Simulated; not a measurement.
# Te10Hf2, LDA with spin-orbit coupling: a self-consistent calculation at fixed positions

Program: an electronic-structure code (development build), plane waves with its own PAW datasets. The cell matches entry 1527386 of the Crystallography Open Database, at 0.975 times its volume per atom.

## Input

Lengths are in Å, energies in eV and positions fractional. Keys for the starting density, mixing and convergence are left out.

```yaml
crystal:
  lattice:
    - [3.940961, 0.0, 0.0]
    - [1.970481, -7.185216, 0.0]
    - [0.0, 0.0, -13.614824]
  atoms:
    - { symbol: Te, position: [0.6635, 0.673, 0.75] }
    - { symbol: Te, position: [0.3365, 0.327, 0.25] }
    - { symbol: Te, position: [0.2099, 0.5802, 0.5647] }
    - { symbol: Te, position: [0.7901, 0.4198, 0.0647] }
    - { symbol: Te, position: [0.7901, 0.4198, 0.4353] }
    - { symbol: Te, position: [0.2099, 0.5802, 0.9353] }
    - { symbol: Hf, position: [0.3143, 0.3714, 0.75] }
    - { symbol: Hf, position: [0.6857, 0.6286, 0.25] }
    - { symbol: Te, position: [0.9299, 0.1402, 0.8506] }
    - { symbol: Te, position: [0.0701, 0.8598, 0.3506] }
    - { symbol: Te, position: [0.0701, 0.8598, 0.1494] }
    - { symbol: Te, position: [0.9299, 0.1402, 0.6494] }
kpoints:
  mp_grid: { grid: [5, 3, 2], shift: [0.0, 0.5, 0.0] }
magnetization:
  noncollinear: true
  spin_orbit: true
scf:
  occupations: { method: cold, width: 0.1005 }
hamiltonian:
  pseudopotentials: { kind: paw_fr }
  xc: lda
basis:
  ecutwfc: 420
```

## Result

- Free energy: -99292.6660 eV per cell, -8274.3888 eV per atom (its zero depends on the PAW datasets)
- Energy extrapolated to zero smearing: -99292.6659 eV per cell
- Valence electrons: 212
- k-points at the start of the run: 16
- Spin: spinor wavefunctions, with every site's spin moment under 0.01 μB

Electrons near each atom are the smooth valence density's integral over a sphere (radii in Å: Te 1.40, Hf 1.40). The spheres may overlap, only waves up to 11 Å⁻¹ are summed, and the values aren't ionic charges.

| Atom | Electrons |
|---|---|
| Te 1 | 14.14 |
| Te 2 | 14.14 |
| Te 3 | 14.09 |
| Te 4 | 14.09 |
| Te 5 | 14.09 |
| Te 6 | 14.09 |
| Hf 7 | 24.02 |
| Hf 8 | 24.02 |
| Te 9 | 14.15 |
| Te 10 | 14.15 |
| Te 11 | 14.15 |
| Te 12 | 14.15 |

Long-wave Fourier components of the smooth valence density, as its integral over the cell times exp(-iG·r), in electrons:

| h k l | d, Å | Re | Im |
|---|---|---|---|
| 0 1 0 | 7.185 | -59.9 | 0.00 |
| 0 0 2 | 6.807 | -53.9 | 0.00 |
| 0 1 1 | 6.355 | 33.1 | 0.00 |
| 0 1 -1 | 6.355 | -33.1 | 0.00 |
| 0 1 2 | 4.942 | 1.68 | 0.00 |
| 0 1 -2 | 4.942 | 1.68 | 0.00 |
| 0 1 3 | 3.837 | -18.1 | 0.00 |
| 0 1 -3 | 3.837 | 18.1 | 0.00 |
| 1 0 0 | 3.801 | 24.3 | 0.00 |
| 1 1 0 | 3.801 | 24.3 | 0.00 |
| 1 0 1 | 3.661 | 18.7 | 0.00 |
| 1 0 -1 | 3.661 | -18.7 | 0.00 |
| 1 1 1 | 3.661 | -18.7 | 0.00 |
| 1 1 -1 | 3.661 | 18.7 | 0.00 |

This state isn't known to be the ground state.
